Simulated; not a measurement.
# Cr2F12Mg2, PBEsol: a self-consistent calculation at fixed positions

Program: an electronic-structure code (development build), plane waves with its own PAW datasets. The cell is a slab in vacuum. It was generated, and needn't be a real material.

## Input

Lengths are in Å, energies in eV and positions fractional. Keys for the starting density, mixing and convergence are left out.

```yaml
crystal:
  lattice:
    - [5.043281, 0.0, 0.0]
    - [-2.564914, 4.530406, 0.0]
    - [0.0, 0.0, 24.5770984]
  atoms:
    - { symbol: Cr, position: [0.151606, 0.860197, 0.40246011], spin: -5.0 }
    - { symbol: Cr, position: [0.489958, 0.590596, 0.57192904], spin: -5.0 }
    - { symbol: F, position: [0.906806, 0.571514, 0.44508169] }
    - { symbol: F, position: [0.25195, 0.276875, 0.61354004] }
    - { symbol: F, position: [0.34203, 0.649281, 0.373418] }
    - { symbol: F, position: [0.714382, 0.389502, 0.54618551] }
    - { symbol: F, position: [0.870253, 0.728782, 0.34585043] }
    - { symbol: F, position: [0.277476, 0.48, 0.51017096] }
    - { symbol: F, position: [0.424464, 0.187181, 0.35971344] }
    - { symbol: F, position: [0.780765, 0.90357, 0.53420492] }
    - { symbol: F, position: [0.961481, 0.10382, 0.43733217] }
    - { symbol: F, position: [0.300207, 0.75346, 0.59390167] }
    - { symbol: F, position: [0.396628, 0.999088, 0.45714492] }
    - { symbol: F, position: [0.748761, 0.686865, 0.63222243] }
    - { symbol: Mg, position: [0.8186, 0.220164, 0.49030742] }
    - { symbol: Mg, position: [0.178746, 0.917398, 0.65414957] }
kpoints:
  mp_grid: { grid: [4, 4, 1], shift: [0.0, 0.0, 0.0] }
magnetization:
  spin_polarized: true
scf:
  occupations: { method: fermi_dirac }
  lower_state_search: "off"
hamiltonian:
  pseudopotentials: { kind: paw }
  xc: pbesol
efield:
  axis: 3
  dipole_correction: true
basis:
  ecutwfc: 420
```

## Result

- Free energy: -20132.9102 eV per cell, -1258.3069 eV per atom (its zero depends on the PAW datasets)
- Valence electrons: 132
- Spin: collinear
- Total spin moment of the cell: about -4.0 μB

Electrons near each atom are the smooth valence density's integral over a sphere (radii in Å: Cr 1.40, F 0.96, Mg 1.40). The spheres may overlap, only waves up to 11 Å⁻¹ are summed, and the values aren't ionic charges. The spin moments are the program's own, from other spheres that don't overlap.

| Atom | Electrons | Spin moment, μB |
|---|---|---|
| Cr 1 | 14.93 | -0.92 |
| Cr 2 | 15.79 | -1.75 |
| F 3 | 6.74 | -0.01 |
| F 4 | 6.77 | -0.02 |
| F 5 | 6.54 | 0.04 |
| F 6 | 6.74 | 0.00 |
| F 7 | 6.55 | 0.06 |
| F 8 | 6.73 | -0.03 |
| F 9 | 6.55 | 0.05 |
| F 10 | 6.76 | -0.02 |
| F 11 | 6.73 | 0.01 |
| F 12 | 6.84 | -0.03 |
| F 13 | 6.75 | -0.01 |
| F 14 | 6.75 | -0.01 |
| Mg 15 | 10.67 | 0.00 |
| Mg 16 | 9.21 | -0.03 |

Long-wave Fourier components of the smooth valence density, as its integral over the cell times exp(-iG·r), in electrons:

| h k l | d, Å | Re | Im |
|---|---|---|---|
| 0 0 1 | 24.577 | -109 | 0.02 |
| 0 0 2 | 12.289 | 53.2 | -0.41 |
| 0 0 3 | 8.192 | 1.12 | 1.45 |
| 0 0 4 | 6.144 | -27.7 | -2.73 |
| 0 0 5 | 4.915 | 22.8 | 3.11 |
| 0 1 0 | 4.530 | 0.33 | 19.5 |
| 0 1 1 | 4.455 | 0.43 | -18.1 |
| 0 1 -1 | 4.455 | 2.69 | -6.44 |
| 1 -1 0 | 4.425 | 6.58 | -11.5 |
| 1 0 0 | 4.389 | 0.50 | -11.5 |
| 1 -1 1 | 4.354 | -9.98 | 13.4 |
| 1 -1 -1 | 4.354 | 4.27 | -5.87 |
| 1 0 1 | 4.320 | 0.19 | -0.55 |
| 1 0 -1 | 4.320 | -0.12 | 12.9 |

This state isn't known to be the ground state.
